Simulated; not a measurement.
# Cd4Sb6Zn2, a composed functional: a self-consistent calculation at fixed positions

Program: an electronic-structure code (development build), plane waves with its own PAW datasets. The cell is a known structure type with other elements put in, then strained and with its atoms displaced. It was generated, and needn't be a real material.

## Input

Lengths are in Å, energies in eV and positions fractional. Keys for the starting density, mixing and convergence are left out.

```yaml
crystal:
  lattice:
    - [4.209779, 4.779725, -0.001409]
    - [4.197626, -4.76904, -0.011133]
    - [1.476238, -0.006059, -7.772596]
  atoms:
    - { symbol: Cd, position: [0.391918, 0.10611, 0.719793] }
    - { symbol: Cd, position: [0.88991, 0.606803, 0.785322] }
    - { symbol: Cd, position: [0.617246, 0.898033, 0.281918] }
    - { symbol: Cd, position: [0.10192, 0.394462, 0.205283] }
    - { symbol: Sb, position: [0.168225, 0.087506, 0.02816] }
    - { symbol: Sb, position: [0.92674, 0.822362, 0.473835] }
    - { symbol: Sb, position: [0.818452, 0.921255, 0.98577] }
    - { symbol: Sb, position: [0.091384, 0.16559, 0.518467] }
    - { symbol: Sb, position: [0.790386, 0.2163, 0.741791] }
    - { symbol: Sb, position: [0.205336, 0.797283, 0.244251] }
    - { symbol: Zn, position: [0.371782, 0.612432, 0.726282] }
    - { symbol: Zn, position: [0.633764, 0.374215, 0.237079] }
kpoints:
  mp_grid: { grid: [3, 3, 3], shift: [0.0, 0.0, 0.5] }
magnetization:
  spin_polarized: false
scf:
  occupations: { method: fermi_dirac }
  lower_state_search: "off"
hamiltonian:
  pseudopotentials: { kind: paw }
  xc: { exchange: r2scan, correlation: pbe }
basis:
  ecutwfc: 500
```

## Result

- Free energy: -78704.3358 eV per cell, -6558.6946 eV per atom (its zero depends on the PAW datasets)
- Energy extrapolated to zero smearing: -78704.2731 eV per cell
- Valence electrons: 194
- k-points at the start of the run: 14
- Spin: not polarised

Electrons near each atom are the smooth valence density's integral over a sphere (radii in Å: Cd 1.40, Sb 1.40, Zn 1.40). The spheres may overlap, only waves up to 11 Å⁻¹ are summed, and the values aren't ionic charges.

| Atom | Electrons |
|---|---|
| Cd 1 | 18.92 |
| Cd 2 | 18.90 |
| Cd 3 | 18.94 |
| Cd 4 | 18.91 |
| Sb 5 | 13.66 |
| Sb 6 | 13.66 |
| Sb 7 | 13.56 |
| Sb 8 | 13.57 |
| Sb 9 | 13.52 |
| Sb 10 | 13.64 |
| Zn 11 | 10.87 |
| Zn 12 | 10.88 |

Long-wave Fourier components of the smooth valence density, as its integral over the cell times exp(-iG·r), in electrons:

| h k l | d, Å | Re | Im |
|---|---|---|---|
| 0 0 1 | 7.770 | 1.08 | -1.61 |
| 1 0 0 | 6.255 | 27.3 | 1.06 |
| 0 1 0 | 6.237 | 25.6 | -1.36 |
| 1 0 1 | 5.247 | -5.92 | -0.89 |
| 0 1 1 | 5.245 | 8.90 | -4.99 |
| 1 -1 0 | 4.774 | 4.29 | -1.79 |
| 1 0 -1 | 4.568 | 9.82 | 4.36 |
| 0 1 -1 | 4.556 | -12.0 | 0.81 |
| 1 1 0 | 4.129 | -24.0 | 0.47 |
| 1 -1 -1 | 4.072 | -27.8 | 1.29 |
| 1 -1 1 | 4.064 | 26.3 | 0.68 |
| 1 1 1 | 3.968 | -2.43 | -0.93 |
| 0 0 2 | 3.885 | -54.7 | -8.31 |
| 0 1 2 | 3.533 | 9.59 | 3.65 |

This state isn't known to be the ground state.
